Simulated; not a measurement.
# Bi2Ag2K4, PBE: a self-consistent calculation at fixed positions

Program: an electronic-structure code (development build), plane waves with its own PAW datasets. The cell matches entry 7209319 of the Crystallography Open Database, at 0.985 times its volume per atom.

## Input

Lengths are in Å, energies in eV and positions fractional. Keys for the starting density, mixing and convergence are left out.

```yaml
crystal:
  lattice:
    - [5.25414, 4.169479, 0.0]
    - [5.25414, -4.169479, 0.0]
    - [0.0, 0.0, -6.298998]
  atoms:
    - { symbol: Bi, position: [0.2302, 0.7698, 0.75] }
    - { symbol: Bi, position: [0.7698, 0.2302, 0.25] }
    - { symbol: Ag, position: [0.496, 0.496, 0.0] }
    - { symbol: Ag, position: [0.504, 0.504, 0.5] }
    - { symbol: K, position: [0.678, 0.976, 0.737] }
    - { symbol: K, position: [0.322, 0.024, 0.237] }
    - { symbol: K, position: [0.976, 0.678, 0.263] }
    - { symbol: K, position: [0.024, 0.322, 0.763] }
kpoints:
  mp_grid: { grid: [3, 3, 3], shift: [0.0, 0.0, 0.5] }
magnetization:
  spin_polarized: false
scf:
  occupations: { method: fermi_dirac }
  lower_state_search: "off"
hamiltonian:
  pseudopotentials: { kind: paw }
  xc: pbe
basis:
  ecutwfc: 420
```

## Result

- Free energy: -46128.0152 eV per cell, -5766.0019 eV per atom (its zero depends on the PAW datasets)
- Energy extrapolated to zero smearing: -46128.0148 eV per cell
- Valence electrons: 104
- k-points at the start of the run: 8
- Spin: not polarised

Electrons near each atom are the smooth valence density's integral over a sphere (radii in Å: Bi 1.40, Ag 1.40, K 1.40). The spheres may overlap, only waves up to 11 Å⁻¹ are summed, and the values aren't ionic charges.

| Atom | Electrons |
|---|---|
| Bi 1 | 12.98 |
| Bi 2 | 12.98 |
| Ag 3 | 18.04 |
| Ag 4 | 18.04 |
| K 5 | 7.84 |
| K 6 | 7.84 |
| K 7 | 7.84 |
| K 8 | 7.84 |

Long-wave Fourier components of the smooth valence density, as its integral over the cell times exp(-iG·r), in electrons:

| h k l | d, Å | Re | Im |
|---|---|---|---|
| 0 1 0 | 6.532 | -23.0 | 0.00 |
| 1 0 0 | 6.532 | -23.0 | 0.00 |
| 1 1 0 | 5.254 | 41.0 | 0.00 |
| 0 1 1 | 4.534 | -12.3 | -1.93 |
| 0 1 -1 | 4.534 | 12.3 | -1.93 |
| 1 0 1 | 4.534 | 12.3 | -1.93 |
| 1 0 -1 | 4.534 | -12.3 | -1.93 |
| 1 -1 0 | 4.170 | 2.15 | 0.00 |
| 1 1 1 | 4.035 | 0.00 | -0.18 |
| 1 1 -1 | 4.035 | 0.00 | -0.18 |
| 1 -1 1 | 3.477 | -17.0 | 0.00 |
| 1 -1 -1 | 3.477 | 17.0 | 0.00 |
| 0 2 0 | 3.266 | 13.7 | 0.00 |
| 2 0 0 | 3.266 | 13.7 | 0.00 |

This state isn't known to be the ground state.
